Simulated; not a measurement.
# Bi4NdCrAu2, PBEsol: a self-consistent calculation at fixed positions

Program: an electronic-structure code (development build), plane waves with its own PAW datasets. The cell is a crystal's, with a point defect. It was generated, and needn't be a real material.

## Input

Lengths are in Å, energies in eV and positions fractional. Keys for the starting density, mixing and convergence are left out.

```yaml
crystal:
  lattice:
    - [4.567288, -0.039389, -0.067663]
    - [-0.039389, 4.505575, 0.047685]
    - [-0.144955, 0.102157, 9.704483]
  atoms:
    - { symbol: Bi, position: [0.236402, 0.243869, 0.835536] }
    - { symbol: Bi, position: [0.731637, 0.805785, 0.185355] }
    - { symbol: Nd, position: [0.641533, 0.745826, 0.757873] }
    - { symbol: Cr, position: [0.276153, 0.234802, 0.231845] }
    - { symbol: Bi, position: [0.760107, 0.236024, 0.501614] }
    - { symbol: Bi, position: [0.224626, 0.779771, 0.529152] }
    - { symbol: Au, position: [0.737367, 0.23584, 0.974395] }
    - { symbol: Au, position: [0.219571, 0.75316, 0.97002] }
kpoints:
  mp_grid: { grid: [4, 4, 2], shift: [0.0, 0.5, 0.5] }
magnetization:
  spin_polarized: false
scf:
  occupations: { method: fermi_dirac }
  lower_state_search: "off"
hamiltonian:
  pseudopotentials: { kind: paw }
  xc: pbesol
basis:
  ecutwfc: 420
```

## Result

- Free energy: -85562.3378 eV per cell, -10695.2922 eV per atom (its zero depends on the PAW datasets)
- Energy extrapolated to zero smearing: -85561.8768 eV per cell
- Valence electrons: 126
- k-points at the start of the run: 16
- Spin: not polarised

Electrons near each atom are the smooth valence density's integral over a sphere (radii in Å: Bi 1.40, Nd 1.40, Cr 1.40, Au 1.40). The spheres may overlap, only waves up to 11 Å⁻¹ are summed, and the values aren't ionic charges.

| Atom | Electrons |
|---|---|
| Bi 1 | 13.21 |
| Bi 2 | 12.80 |
| Nd 3 | 11.73 |
| Cr 4 | 12.72 |
| Bi 5 | 12.85 |
| Bi 6 | 12.93 |
| Au 7 | 18.01 |
| Au 8 | 18.04 |

Long-wave Fourier components of the smooth valence density, as its integral over the cell times exp(-iG·r), in electrons:

| h k l | d, Å | Re | Im |
|---|---|---|---|
| 0 0 1 | 9.700 | 22.7 | 7.66 |
| 0 0 2 | 4.850 | 16.6 | 6.47 |
| 1 0 0 | 4.565 | -4.30 | -3.50 |
| 0 1 0 | 4.504 | 9.68 | -2.46 |
| 1 0 -1 | 4.178 | -3.95 | -0.65 |
| 0 1 1 | 4.118 | -3.79 | -5.59 |
| 1 0 1 | 4.085 | 1.44 | -3.48 |
| 0 1 -1 | 4.053 | 4.70 | 1.62 |
| 1 0 -2 | 3.374 | 0.94 | 1.74 |
| 0 1 2 | 3.335 | 13.5 | -2.37 |
| 1 0 2 | 3.276 | 18.3 | 4.53 |
| 0 1 -2 | 3.267 | -12.1 | 2.27 |
| 1 -1 0 | 3.234 | -10.0 | 1.93 |
| 0 0 3 | 3.233 | -15.1 | 22.6 |

This state isn't known to be the ground state.
